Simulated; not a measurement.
# Ta3B4, PBE with spin-orbit coupling: a self-consistent calculation at fixed positions

Program: an electronic-structure code (development build), plane waves with its own PAW datasets. The cell is strained, with displaced atoms. It was generated, and needn't be a real material.

## Input

Lengths are in Å, energies in eV and positions fractional. Keys for the starting density, mixing and convergence are left out.

```yaml
crystal:
  lattice:
    - [-0.028534, -0.035304, 3.105197]
    - [3.306696, 0.039873, -0.029993]
    - [1.752451, 7.035976, -1.646549]
  atoms:
    - { symbol: Ta, position: [0.50964, 0.027027, 5.9e-05] }
    - { symbol: B, position: [0.356902, 0.640017, 0.742112] }
    - { symbol: B, position: [0.639692, 0.373875, 0.258848] }
    - { symbol: Ta, position: [0.150178, 0.814277, 0.352925] }
    - { symbol: Ta, position: [0.80642, 0.172899, 0.652058] }
    - { symbol: B, position: [0.962892, 0.537708, 0.900353] }
    - { symbol: B, position: [0.067671, 0.448719, 0.107955] }
kpoints:
  mp_grid: { grid: [6, 6, 3], shift: [0.5, 0.0, 0.5] }
magnetization:
  noncollinear: true
  spin_orbit: true
scf:
  occupations: { method: gaussian, width: 0.2274 }
hamiltonian:
  pseudopotentials: { kind: paw_fr }
  xc: pbe
basis:
  ecutwfc: 420
```

## Result

- Free energy: -30491.7971 eV per cell, -4355.9710 eV per atom (its zero depends on the PAW datasets)
- Energy extrapolated to zero smearing: -30491.7707 eV per cell
- Valence electrons: 51
- k-points at the start of the run: 54
- Spin: spinor wavefunctions, with every site's spin moment under 0.01 μB

Electrons near each atom are the smooth valence density's integral over a sphere (radii in Å: Ta 1.40, B 1.15). The spheres may overlap, only waves up to 11 Å⁻¹ are summed, and the values aren't ionic charges.

| Atom | Electrons |
|---|---|
| Ta 1 | 11.82 |
| B 2 | 3.24 |
| B 3 | 3.26 |
| Ta 4 | 11.52 |
| Ta 5 | 11.52 |
| B 6 | 3.80 |
| B 7 | 3.79 |

Long-wave Fourier components of the smooth valence density, as the integral over the cell of the density times exp(-iG·r), in electrons:

| h k l | d, Å | Re | Im |
|---|---|---|---|
| 0 0 1 | 6.995 | 1.80 | 0.10 |
| 0 0 2 | 3.498 | 0.50 | 0.12 |
| 0 1 1 | 3.234 | 8.79 | -1.02 |
| 0 1 0 | 3.200 | 8.05 | -1.02 |
| 1 0 -1 | 3.045 | -0.31 | 1.07 |
| 1 0 0 | 3.016 | 0.55 | 0.98 |
| 0 1 2 | 2.728 | -5.32 | -1.22 |
| 0 1 -1 | 2.667 | -5.15 | -1.81 |
| 1 0 -2 | 2.611 | -13.2 | -1.53 |
| 1 0 1 | 2.558 | -12.7 | -1.10 |
| 0 0 3 | 2.332 | 13.0 | -0.36 |
| 1 -1 -1 | 2.283 | 4.19 | 0.80 |
| 1 1 0 | 2.243 | 4.03 | 2.52 |
| 1 -1 -2 | 2.192 | -10.0 | -0.94 |

This state isn't known to be the ground state.
